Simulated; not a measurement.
# MnKCs2F6, a composed functional: a self-consistent calculation at fixed positions

Program: an electronic-structure code (development build), plane waves with its own PAW datasets. The cell matches entry 1522258 of the Crystallography Open Database, at 0.977 times its volume per atom.

## Input

Lengths are in Å, energies in eV and positions fractional. Keys for the starting density, mixing and convergence are left out.

```yaml
crystal:
  lattice:
    - [0.0, 4.4977379, 4.4977379]
    - [4.4977379, 0.0, 4.4977379]
    - [4.4977379, 4.4977379, 0.0]
  atoms:
    - { symbol: Mn, position: [0.0, 0.0, 0.0] }
    - { symbol: K, position: [0.5, 0.5, 0.5] }
    - { symbol: Cs, position: [0.25, 0.25, 0.25] }
    - { symbol: Cs, position: [0.75, 0.75, 0.75] }
    - { symbol: F, position: [0.213, 0.213, 0.787] }
    - { symbol: F, position: [0.787, 0.787, 0.213] }
    - { symbol: F, position: [0.787, 0.213, 0.213] }
    - { symbol: F, position: [0.213, 0.787, 0.787] }
    - { symbol: F, position: [0.213, 0.787, 0.213] }
    - { symbol: F, position: [0.787, 0.213, 0.787] }
kpoints:
  mp_grid: { grid: [4, 4, 4], shift: [0.0, 0.0, 0.0] }
magnetization:
  spin_polarized: false
scf:
  occupations: { method: fermi_dirac, width: 0.0102 }
  lower_state_search: "off"
hamiltonian:
  pseudopotentials: { kind: paw }
  xc: { exchange: r2scan, correlation: pbe }
basis:
  ecutwfc: 500
```

## Result

- Free energy: -21685.8578 eV per cell, -2168.5858 eV per atom (its zero depends on the PAW datasets)
- Energy extrapolated to zero smearing: -21685.8430 eV per cell
- Valence electrons: 84
- k-points at the start of the run: 8
- Spin: not polarised

Electrons near each atom are the smooth valence density's integral over a sphere (radii in Å: Mn 1.40, K 1.40, Cs 1.40, F 0.96). The spheres may overlap, only waves up to 11 Å⁻¹ are summed, and the values aren't ionic charges.

| Atom | Electrons |
|---|---|
| Mn 1 | 15.36 |
| K 2 | 7.90 |
| Cs 3 | 6.70 |
| Cs 4 | 6.70 |
| F 5 | 6.75 |
| F 6 | 6.75 |
| F 7 | 6.75 |
| F 8 | 6.75 |
| F 9 | 6.75 |
| F 10 | 6.75 |

Long-wave Fourier components of the smooth valence density, as its integral over the cell times exp(-iG·r), in electrons:

| h k l | d, Å | Re | Im |
|---|---|---|---|
| 0 0 1 | 5.194 | 14.8 | 0.00 |
| 0 1 0 | 5.194 | 14.8 | 0.00 |
| 1 0 0 | 5.194 | 14.8 | 0.00 |
| 1 1 1 | 5.194 | 14.8 | 0.00 |
| 0 1 1 | 4.498 | 22.4 | 0.00 |
| 1 0 1 | 4.498 | 22.4 | 0.00 |
| 1 1 0 | 4.498 | 22.4 | 0.00 |
| 0 1 -1 | 3.180 | 13.5 | 0.00 |
| 1 0 -1 | 3.180 | 13.5 | 0.00 |
| 1 1 2 | 3.180 | 13.5 | 0.00 |
| 1 2 1 | 3.180 | 13.5 | 0.00 |
| 1 -1 0 | 3.180 | 13.5 | 0.00 |
| 2 1 1 | 3.180 | 13.5 | 0.00 |
| 0 1 2 | 2.712 | 3.07 | 0.00 |

This state isn't known to be the ground state.
